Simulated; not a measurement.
# Ba2Mn2P2S2, a composed functional: a self-consistent calculation at fixed positions

Program: an electronic-structure code (development build), plane waves with its own PAW datasets. The cell is a known structure type with other elements put in, at an estimated volume. It was generated, and needn't be a real material.

## Input

Lengths are in Å, energies in eV and positions fractional. Keys for the starting density, mixing and convergence are left out.

```yaml
crystal:
  lattice:
    - [4.359696, 0.0, 0.0]
    - [0.0, 4.359696, 0.0]
    - [0.0, 0.0, 9.914304]
  atoms:
    - { symbol: Ba, position: [0.25, 0.25, 0.33343] }
    - { symbol: Ba, position: [0.75, 0.75, 0.66657] }
    - { symbol: Mn, position: [0.25, 0.75, 0.0] }
    - { symbol: Mn, position: [0.75, 0.25, 0.0] }
    - { symbol: P, position: [0.75, 0.75, 0.1444] }
    - { symbol: P, position: [0.25, 0.25, 0.8556] }
    - { symbol: S, position: [0.25, 0.75, 0.5] }
    - { symbol: S, position: [0.75, 0.25, 0.5] }
kpoints:
  mp_grid: { grid: [4, 4, 2], shift: [0.0, 0.0, 0.5] }
magnetization:
  spin_polarized: false
scf:
  occupations: { method: methfessel_paxton, width: 0.0167 }
  lower_state_search: "off"
hamiltonian:
  pseudopotentials: { kind: paw }
  xc:
    exchange: { pbe: { weight: 1.0, kappa: 1.015, mu: 0.2531 } }
    correlation: lda
basis:
  ecutwfc: 420
```

## Result

- Free energy: -23394.3516 eV per cell, -2924.2940 eV per atom (its zero depends on the PAW datasets)
- Energy extrapolated to zero smearing: -23394.3513 eV per cell
- Valence electrons: 72
- k-points at the start of the run: 6
- Spin: not polarised

Electrons near each atom are the smooth valence density's integral over a sphere (radii in Å: Ba 1.40, Mn 1.40, P 1.39, S 1.32). The spheres may overlap, only waves up to 11 Å⁻¹ are summed, and the values aren't ionic charges.

| Atom | Electrons |
|---|---|
| Ba 1 | 7.58 |
| Ba 2 | 7.58 |
| Mn 3 | 14.13 |
| Mn 4 | 14.13 |
| P 5 | 4.38 |
| P 6 | 4.38 |
| S 7 | 5.52 |
| S 8 | 5.52 |

Long-wave Fourier components of the smooth valence density, as its integral over the cell times exp(-iG·r), in electrons:

| h k l | d, Å | Re | Im |
|---|---|---|---|
| 0 0 1 | 9.914 | 14.2 | 0.00 |
| 0 0 2 | 4.957 | 26.9 | 0.00 |
| 0 1 1 | 3.991 | -4.58 | 0.00 |
| 0 1 -1 | 3.991 | 4.58 | 0.00 |
| 1 0 1 | 3.991 | -4.58 | 0.00 |
| 1 0 -1 | 3.991 | 4.58 | 0.00 |
| 0 0 3 | 3.305 | 19.9 | 0.00 |
| 0 1 2 | 3.274 | 11.2 | 0.00 |
| 0 1 -2 | 3.274 | -11.2 | 0.00 |
| 1 0 2 | 3.274 | 11.2 | 0.00 |
| 1 0 -2 | 3.274 | -11.2 | 0.00 |
| 1 1 0 | 3.083 | 15.8 | 0.00 |
| 1 -1 0 | 3.083 | -15.8 | 0.00 |
| 1 1 1 | 2.944 | 16.4 | 0.00 |

This state isn't known to be the ground state.
